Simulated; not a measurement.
# B3C3Er3, r2SCAN: a self-consistent calculation at fixed positions

Program: an electronic-structure code (development build), plane waves with its own PAW datasets. The system is an isolated atom, molecule or cluster in a periodic box.

## Input

Lengths are in Å, energies in eV and positions fractional. Keys for the starting density, mixing and convergence are left out.

```yaml
crystal:
  lattice:
    - [16.382832, 0.0, 0.0]
    - [0.0, 16.382832, 0.0]
    - [0.0, 0.0, 16.382832]
  atoms:
    - { symbol: B, position: [0.5, 0.5, 0.5] }
    - { symbol: C, position: [0.56613211, 0.56613211, 0.5] }
    - { symbol: C, position: [0.40121413, 0.508015014, 0.5] }
    - { symbol: B, position: [0.33508202, 0.574147124, 0.5] }
    - { symbol: C, position: [0.508015014, 0.40121413, 0.5] }
    - { symbol: B, position: [0.574147124, 0.33508202, 0.5] }
    - { symbol: Er, position: [0.454614572, 0.619532552, 0.608437228] }
    - { symbol: Er, position: [0.454614572, 0.619532552, 0.391562772] }
    - { symbol: Er, position: [0.619532552, 0.454614572, 0.608437228] }
kpoints:
  mp_grid: { grid: [1, 1, 1], shift: [0.0, 0.0, 0.0] }
magnetization:
  spin_polarized: false
scf:
  occupations: { method: fermi_dirac }
  lower_state_search: standard
hamiltonian:
  pseudopotentials: { kind: paw }
  xc: r2scan
total_charge: 1
basis:
  ecutwfc: 500
```

## Result

- Free energy: -37497.0878 eV per cell, -4166.3431 eV per atom (its zero depends on the PAW datasets)
- Energy extrapolated to zero smearing: -37496.4765 eV per cell
- Valence electrons: 86
- k-points at the start of the run: 1
- Spin: not polarised

Electrons near each atom are the smooth valence density's integral over a sphere (radii in Å: B 1.15, C 1.06, Er 1.40). The spheres may overlap, only waves up to 11 Å⁻¹ are summed, and the values aren't ionic charges.

| Atom | Electrons |
|---|---|
| B 1 | 3.62 |
| C 2 | 3.63 |
| C 3 | 3.83 |
| B 4 | 2.71 |
| C 5 | 3.78 |
| B 6 | 2.59 |
| Er 7 | 19.94 |
| Er 8 | 19.92 |
| Er 9 | 19.91 |

Long-wave Fourier components of the smooth valence density, as its integral over the cell times exp(-iG·r), in electrons:

| h k l | d, Å | Re | Im |
|---|---|---|---|
| 0 0 1 | 16.383 | -70.8 | 13.2 |
| 0 1 0 | 16.383 | -69.4 | 21.0 |
| 1 0 0 | 16.383 | -74.1 | 0.76 |
| 0 1 1 | 11.584 | 60.8 | -28.4 |
| 0 1 -1 | 11.584 | 53.7 | -3.41 |
| 1 0 1 | 11.584 | 52.1 | -9.86 |
| 1 0 -1 | 11.584 | 69.6 | 9.42 |
| 1 1 0 | 11.584 | 72.8 | -23.2 |
| 1 -1 0 | 11.584 | 45.5 | 17.8 |
| 1 1 1 | 9.459 | -53.9 | 28.5 |
| 1 1 -1 | 9.459 | -65.3 | 5.51 |
| 1 -1 1 | 9.459 | -27.0 | -7.08 |
| 1 -1 -1 | 9.459 | -48.6 | -20.4 |
| 0 0 2 | 8.191 | 33.3 | -19.7 |

This state isn't known to be the ground state.
